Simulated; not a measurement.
# F6KAgCs2, PBE: a self-consistent calculation at fixed positions

Program: an electronic-structure code (development build), plane waves with its own PAW datasets. The cell is strained, with displaced atoms. It was generated, and needn't be a real material.

## Input

Lengths are in Å, energies in eV and positions fractional. Keys for the starting density, mixing and convergence are left out.

```yaml
crystal:
  lattice:
    - [0.046524, 4.670666, 4.665492]
    - [4.713415, -0.01025, 4.722266]
    - [4.723934, 4.737959, -0.020769]
  atoms:
    - { symbol: F, position: [0.775939, 0.229599, 0.219899] }
    - { symbol: F, position: [0.230085, 0.763681, 0.238089] }
    - { symbol: F, position: [0.242913, 0.777439, 0.756417] }
    - { symbol: F, position: [0.773066, 0.23031, 0.775701] }
    - { symbol: F, position: [0.227166, 0.243582, 0.762907] }
    - { symbol: F, position: [0.76449, 0.769714, 0.226695] }
    - { symbol: K, position: [0.493551, 0.498955, 0.505496] }
    - { symbol: Ag, position: [0.994671, 0.999578, 0.008281] }
    - { symbol: Cs, position: [0.2527, 0.234107, 0.251367] }
    - { symbol: Cs, position: [0.750543, 0.749471, 0.747118] }
kpoints:
  mp_grid: { grid: [4, 4, 4], shift: [0.5, 0.0, 0.5] }
magnetization:
  spin_polarized: false
scf:
  occupations: { method: fermi_dirac }
  lower_state_search: "off"
hamiltonian:
  pseudopotentials: { kind: paw }
  xc: pbe
basis:
  ecutwfc: 420
```

## Result

- Free energy: -25324.5228 eV per cell, -2532.4523 eV per atom (its zero depends on the PAW datasets)
- Energy extrapolated to zero smearing: -25324.3926 eV per cell
- Valence electrons: 88
- k-points at the start of the run: 32
- Spin: not polarised

Electrons near each atom are the smooth valence density's integral over a sphere (radii in Å: F 0.96, K 1.40, Ag 1.40, Cs 1.40). The spheres may overlap, only waves up to 11 Å⁻¹ are summed, and the values aren't ionic charges.

| Atom | Electrons |
|---|---|
| F 1 | 6.64 |
| F 2 | 6.63 |
| F 3 | 6.62 |
| F 4 | 6.63 |
| F 5 | 6.62 |
| F 6 | 6.63 |
| K 7 | 7.91 |
| Ag 8 | 17.88 |
| Cs 9 | 6.68 |
| Cs 10 | 6.68 |

Long-wave Fourier components of the smooth valence density, as the integral over the cell of the density times exp(-iG·r), in electrons:

| h k l | d, Å | Re | Im |
|---|---|---|---|
| 0 0 1 | 5.468 | 13.5 | -0.48 |
| 0 1 0 | 5.452 | 14.1 | -0.02 |
| 1 1 1 | 5.436 | 13.9 | -0.42 |
| 1 0 0 | 5.365 | 13.6 | 0.15 |
| 1 0 1 | 4.709 | 24.7 | 1.44 |
| 1 1 0 | 4.704 | 24.4 | -0.31 |
| 0 1 1 | 4.695 | 24.7 | -2.66 |
| 0 1 -1 | 3.356 | 15.0 | 0.33 |
| 1 1 2 | 3.345 | 15.4 | 0.04 |
| 1 2 1 | 3.336 | 15.2 | 1.07 |
| 1 0 -1 | 3.310 | 15.0 | 3.40 |
| 1 -1 0 | 3.305 | 15.0 | 1.67 |
| 2 1 1 | 3.301 | 14.9 | 0.01 |
| 1 0 2 | 2.859 | 5.94 | -0.10 |

This state isn't known to be the ground state.
